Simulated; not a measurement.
# Sn2Pd2, r2SCAN: a self-consistent calculation at fixed positions

Program: an electronic-structure code (development build), plane waves with its own PAW datasets. The cell is a known structure type with other elements put in, at an estimated volume. It was generated, and needn't be a real material.

## Input

Lengths are in Å, energies in eV and positions fractional. Keys for the starting density, mixing and convergence are left out.

```yaml
crystal:
  lattice:
    - [4.245284, 0.0, 0.0]
    - [0.0, 4.245284, 0.0]
    - [0.0, 0.0, 3.65778]
  atoms:
    - { symbol: Sn, position: [0.0, 0.0, 0.0] }
    - { symbol: Pd, position: [0.0, 0.5, 0.5] }
    - { symbol: Pd, position: [0.5, 0.0, 0.5] }
    - { symbol: Sn, position: [0.5, 0.5, 0.0] }
kpoints:
  mp_grid: { grid: [4, 4, 5], shift: [0.0, 0.0, 0.5] }
magnetization:
  spin_polarized: false
scf:
  occupations: { method: gaussian, width: 0.0492 }
  lower_state_search: "off"
hamiltonian:
  pseudopotentials: { kind: paw }
  xc: r2scan
basis:
  ecutwfc: 500
```

## Result

- Free energy: -26049.3730 eV per cell, -6512.3433 eV per atom (its zero depends on the PAW datasets)
- Energy extrapolated to zero smearing: -26049.3711 eV per cell
- Valence electrons: 64
- k-points at the start of the run: 18
- Spin: not polarised

Electrons near each atom are the smooth valence density's integral over a sphere (radii in Å: Sn 1.40, Pd 1.40). The spheres may overlap, only waves up to 11 Å⁻¹ are summed, and the values aren't ionic charges.

| Atom | Electrons |
|---|---|
| Sn 1 | 12.46 |
| Pd 2 | 17.52 |
| Pd 3 | 17.52 |
| Sn 4 | 12.46 |

Long-wave Fourier components of the smooth valence density, as its integral over the cell times exp(-iG·r), in electrons:

| h k l | d, Å | Re | Im |
|---|---|---|---|
| 0 0 1 | 3.658 | -7.80 | 0.00 |
| 1 1 0 | 3.002 | -7.08 | 0.00 |
| 1 -1 0 | 3.002 | -7.08 | 0.00 |
| 1 1 1 | 2.321 | 30.7 | 0.00 |
| 1 1 -1 | 2.321 | 30.7 | 0.00 |
| 1 -1 1 | 2.321 | 30.7 | 0.00 |
| 1 -1 -1 | 2.321 | 30.7 | 0.00 |
| 0 2 0 | 2.123 | 27.4 | 0.00 |
| 2 0 0 | 2.123 | 27.4 | 0.00 |
| 0 2 1 | 1.836 | -3.63 | 0.00 |
| 0 2 -1 | 1.836 | -3.63 | 0.00 |
| 2 0 1 | 1.836 | -3.63 | 0.00 |
| 2 0 -1 | 1.836 | -3.63 | 0.00 |
| 0 0 2 | 1.829 | 21.9 | 0.00 |

This state isn't known to be the ground state.
